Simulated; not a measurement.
# PO3, a composed functional: a self-consistent calculation at fixed positions

Program: an electronic-structure code (development build), plane waves with its own PAW datasets. The system is an isolated atom, molecule or cluster in a periodic box.

## Input

Lengths are in Å, energies in eV and positions fractional. Keys for the starting density, mixing and convergence are left out.

```yaml
crystal:
  lattice:
    - [11.648583, 0.0, 0.0]
    - [0.0, 11.172316, 0.0]
    - [0.0, 0.0, 11.976846]
  atoms:
    - { symbol: P, position: [0.506558936, 0.514895617, 0.491149751] }
    - { symbol: O, position: [0.588286748, 0.547290046, 0.400428961] }
    - { symbol: O, position: [0.520307671, 0.570735717, 0.599571039] }
    - { symbol: O, position: [0.411713252, 0.429264283, 0.468088996] }
kpoints:
  mp_grid: { grid: [1, 1, 1], shift: [0.0, 0.0, 0.0] }
magnetization:
  spin_polarized: false
scf:
  occupations: { method: fermi_dirac, width: 0.05 }
  lower_state_search: "off"
hamiltonian:
  pseudopotentials: { kind: paw }
  xc: { exchange: r2scan, correlation: pbesol }
basis:
  ecutwfc: 500
```

## Result

- Free energy: -2467.5427 eV per cell, -616.8857 eV per atom (its zero depends on the PAW datasets)
- Energy extrapolated to zero smearing: -2467.5081 eV per cell
- Valence electrons: 23
- k-points at the start of the run: 1
- Spin: not polarised

Electrons near each atom are the smooth valence density's integral over a sphere (radii in Å: P 1.39, O 0.95). The spheres may overlap, only waves up to 11 Å⁻¹ are summed, and the values aren't ionic charges.

| Atom | Electrons |
|---|---|
| P 1 | 9.10 |
| O 2 | 5.76 |
| O 3 | 5.82 |
| O 4 | 5.76 |

Long-wave Fourier components of the smooth valence density, as its integral over the cell times exp(-iG·r), in electrons:

| h k l | d, Å | Re | Im |
|---|---|---|---|
| 0 0 1 | 11.977 | -19.8 | -1.44 |
| 1 0 0 | 11.649 | -20.4 | 0.94 |
| 0 1 0 | 11.172 | -20.7 | 2.16 |
| 1 0 1 | 8.350 | 18.3 | 0.48 |
| 1 0 -1 | 8.350 | 16.8 | -0.94 |
| 0 1 1 | 8.170 | 16.9 | 0.14 |
| 0 1 -1 | 8.170 | 18.9 | -2.78 |
| 1 1 0 | 8.063 | 15.7 | -3.19 |
| 1 -1 0 | 8.063 | 21.0 | 1.19 |
| 1 1 1 | 6.689 | -13.3 | 1.58 |
| 1 1 -1 | 6.689 | -13.7 | 1.94 |
| 1 -1 1 | 6.689 | -20.0 | -2.48 |
| 1 -1 -1 | 6.689 | -16.3 | 0.32 |
| 0 0 2 | 5.988 | 12.0 | 2.59 |

This state isn't known to be the ground state.
